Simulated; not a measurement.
# Sr12S11C, r2SCAN: a self-consistent calculation at fixed positions

Program: an electronic-structure code (development build), plane waves with its own PAW datasets. The cell is a crystal's, with a point defect. It was generated, and needn't be a real material.

## Input

Lengths are in Å, energies in eV and positions fractional. Keys for the starting density, mixing and convergence are left out.

```yaml
crystal:
  lattice:
    - [0.0, 6.04126071, 6.04126071]
    - [6.04126071, 0.0, 6.04126071]
    - [9.06189107, 9.06189107, 0.0]
  atoms:
    - { symbol: Sr, position: [0.0, 0.0, 0.0] }
    - { symbol: Sr, position: [0.0, 0.0, 0.333333333] }
    - { symbol: Sr, position: [0.0, 0.0, 0.666666667] }
    - { symbol: Sr, position: [0.0, 0.5, 0.0] }
    - { symbol: Sr, position: [0.0, 0.5, 0.333333333] }
    - { symbol: Sr, position: [0.0, 0.5, 0.666666667] }
    - { symbol: Sr, position: [0.5, 0.0, 0.0] }
    - { symbol: Sr, position: [0.5, 0.0, 0.333333333] }
    - { symbol: Sr, position: [0.5, 0.0, 0.666666667] }
    - { symbol: Sr, position: [0.5, 0.5, 0.0] }
    - { symbol: Sr, position: [0.5, 0.5, 0.333333333] }
    - { symbol: Sr, position: [0.5, 0.5, 0.666666667] }
    - { symbol: S, position: [0.25, 0.25, 0.166666667] }
    - { symbol: S, position: [0.25, 0.25, 0.5] }
    - { symbol: S, position: [0.25, 0.25, 0.833333333] }
    - { symbol: S, position: [0.25, 0.75, 0.166666667] }
    - { symbol: S, position: [0.25, 0.75, 0.5] }
    - { symbol: S, position: [0.25, 0.75, 0.833333333] }
    - { symbol: S, position: [0.75, 0.25, 0.166666667] }
    - { symbol: S, position: [0.75, 0.25, 0.5] }
    - { symbol: S, position: [0.75, 0.25, 0.833333333] }
    - { symbol: S, position: [0.75, 0.75, 0.166666667] }
    - { symbol: S, position: [0.75, 0.75, 0.5] }
    - { symbol: C, position: [0.75, 0.75, 0.833333333], spin: 2.0 }
kpoints:
  mp_grid: { grid: [3, 3, 2], shift: [0.5, 0.5, 0.0] }
magnetization:
  spin_polarized: true
scf:
  occupations: { method: fermi_dirac }
hamiltonian:
  pseudopotentials: { kind: paw }
  xc: r2scan
basis:
  ecutwfc: 500
```

## Result

- Free energy: -52928.5828 eV per cell, -2205.3576 eV per atom (its zero depends on the PAW datasets)
- Energy extrapolated to zero smearing: -52928.5731 eV per cell
- Valence electrons: 190
- k-points at the start of the run: 8
- Spin: collinear
- Total spin moment of the cell: about 2.0 μB

Electrons near each atom are the smooth valence density's integral over a sphere (radii in Å: Sr 1.40, S 1.32, C 1.06). The spheres may overlap, only waves up to 11 Å⁻¹ are summed, and the values aren't ionic charges. The spin moments are the program's own, from other spheres that don't overlap.

| Atom | Electrons | Spin moment, μB |
|---|---|---|
| Sr 1 | 8.02 | 0.00 |
| Sr 2 | 8.02 | 0.00 |
| Sr 3 | 8.02 | 0.00 |
| Sr 4 | 8.01 | 0.02 |
| Sr 5 | 8.02 | 0.00 |
| Sr 6 | 8.01 | 0.02 |
| Sr 7 | 8.01 | 0.02 |
| Sr 8 | 8.02 | 0.00 |
| Sr 9 | 8.01 | 0.02 |
| Sr 10 | 8.02 | 0.00 |
| Sr 11 | 8.02 | 0.00 |
| Sr 12 | 8.02 | 0.00 |
| S 13 | 5.39 | 0.01 |
| S 14 | 5.39 | 0.01 |
| S 15 | 5.39 | 0.01 |
| S 16 | 5.39 | 0.00 |
| S 17 | 5.39 | 0.00 |
| S 18 | 5.39 | 0.01 |
| S 19 | 5.39 | 0.00 |
| S 20 | 5.39 | 0.00 |
| S 21 | 5.39 | 0.01 |
| S 22 | 5.39 | 0.01 |
| S 23 | 5.39 | 0.01 |
| C 24 | 3.26 | 1.43 |

Long-wave Fourier components of the smooth valence density, as its integral over the cell times exp(-iG·r), in electrons:

| h k l | d, Å | Re | Im |
|---|---|---|---|
| 0 0 1 | 10.464 | -0.90 | -1.56 |
| 1 1 1 | 7.399 | 0.81 | 1.40 |
| 0 1 1 | 6.976 | 1.31 | -0.76 |
| 1 0 1 | 6.976 | 1.31 | -0.76 |
| 0 1 0 | 6.976 | 0.00 | -1.55 |
| 1 0 0 | 6.976 | 0.00 | -1.55 |
| 1 1 2 | 6.041 | -0.69 | 1.20 |
| 1 1 0 | 6.041 | 1.56 | 0.00 |
| 0 0 2 | 5.232 | 0.65 | -1.12 |
| 0 1 2 | 5.076 | 1.01 | 0.58 |
| 1 0 2 | 5.076 | 1.01 | 0.58 |
| 0 1 -1 | 5.076 | -1.10 | -0.64 |
| 1 0 -1 | 5.076 | -1.10 | -0.64 |
| 1 1 3 | 4.272 | -0.89 | 0.00 |

This state isn't known to be the ground state.
